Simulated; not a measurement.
# Eu2TlSe6, PBE with on-site exact exchange: a self-consistent calculation at fixed positions

Program: an electronic-structure code (development build), plane waves with its own PAW datasets. The cell is a known structure type with other elements put in, at an estimated volume. It was generated, and needn't be a real material.

## Input

Lengths are in Å, energies in eV and positions fractional. Keys for the starting density, mixing and convergence are left out.

```yaml
crystal:
  lattice:
    - [0.0, 5.66833246, 0.0]
    - [4.12302749, 0.0, 0.0]
    - [2.06151374, 2.83416673, -11.0489816]
  symmetry: { detect: false, time_reversal: true }
  atoms:
    - { symbol: Eu, position: [0.32106, 0.82106, 0.35788], spin: 7.0 }
    - { symbol: Eu, position: [0.67894, 0.17894, 0.64212], spin: 7.0 }
    - { symbol: Tl, position: [0.0, 0.0, 0.0] }
    - { symbol: Se, position: [0.22596, 0.22596, 0.54808] }
    - { symbol: Se, position: [0.77404, 0.77404, 0.45192] }
    - { symbol: Se, position: [0.63949, 0.39599, 0.20802] }
    - { symbol: Se, position: [0.15249, 0.39599, 0.20802] }
    - { symbol: Se, position: [0.36051, 0.60401, 0.79198] }
    - { symbol: Se, position: [0.84751, 0.60401, 0.79198] }
kpoints:
  mp_grid: { grid: [4, 5, 2], shift: [0.5, 0.5, 0.5] }
magnetization:
  spin_polarized: true
scf:
  occupations: { method: fermi_dirac }
  lower_state_search: standard
hamiltonian:
  pseudopotentials: { kind: paw }
  xc: pbe
  hubbard:
    projectors: all-electron-ortho-atomic
    sites: [{ species: Eu, l: f, exx: { coeff: 0.15 } }]
basis:
  ecutwfc: 420
```

## Result

- Free energy: -61784.5372 eV per cell, -6864.9486 eV per atom (its zero depends on the PAW datasets)
- Energy extrapolated to zero smearing: -61784.4461 eV per cell
- Valence electrons: 143
- k-points at the start of the run: 20
- Spin: collinear
- Total spin moment of the cell: about 0.0 μB

Electrons near each atom are the smooth valence density's integral over a sphere (radii in Å: Eu 1.40, Tl 1.40, Se 1.40). The spheres may overlap, only waves up to 11 Å⁻¹ are summed, and the values aren't ionic charges. The spin moments are the program's own, from other spheres that don't overlap.

| Atom | Electrons | Spin moment, μB |
|---|---|---|
| Eu 1 | 14.62 | 6.10 |
| Eu 2 | 14.62 | -6.10 |
| Tl 3 | 11.09 | 0.00 |
| Se 4 | 15.00 | 0.00 |
| Se 5 | 15.00 | 0.00 |
| Se 6 | 14.85 | -0.04 |
| Se 7 | 14.85 | -0.04 |
| Se 8 | 14.85 | 0.04 |
| Se 9 | 14.85 | 0.04 |

Long-wave Fourier components of the smooth valence density, as its integral over the cell times exp(-iG·r), in electrons:

| h k l | d, Å | Re | Im |
|---|---|---|---|
| 0 0 1 | 11.049 | -21.4 | 0.00 |
| 0 0 2 | 5.524 | -20.8 | 0.00 |
| 1 0 1 | 5.491 | 0.95 | 0.00 |
| 1 0 0 | 5.491 | 0.95 | 0.00 |
| 1 0 2 | 4.492 | 23.1 | 0.00 |
| 1 0 -1 | 4.492 | 23.1 | 0.00 |
| 0 1 0 | 4.053 | -17.3 | 0.00 |
| 0 1 1 | 4.053 | -17.3 | 0.00 |
| 0 0 3 | 3.683 | -21.3 | 0.00 |
| 0 1 -1 | 3.598 | -5.59 | 0.00 |
| 0 1 2 | 3.598 | -5.59 | 0.00 |
| 1 0 3 | 3.485 | 9.28 | 0.00 |
| 1 0 -2 | 3.485 | 9.28 | 0.00 |
| 1 1 1 | 3.334 | 12.2 | 0.00 |

This state isn't known to be the ground state.
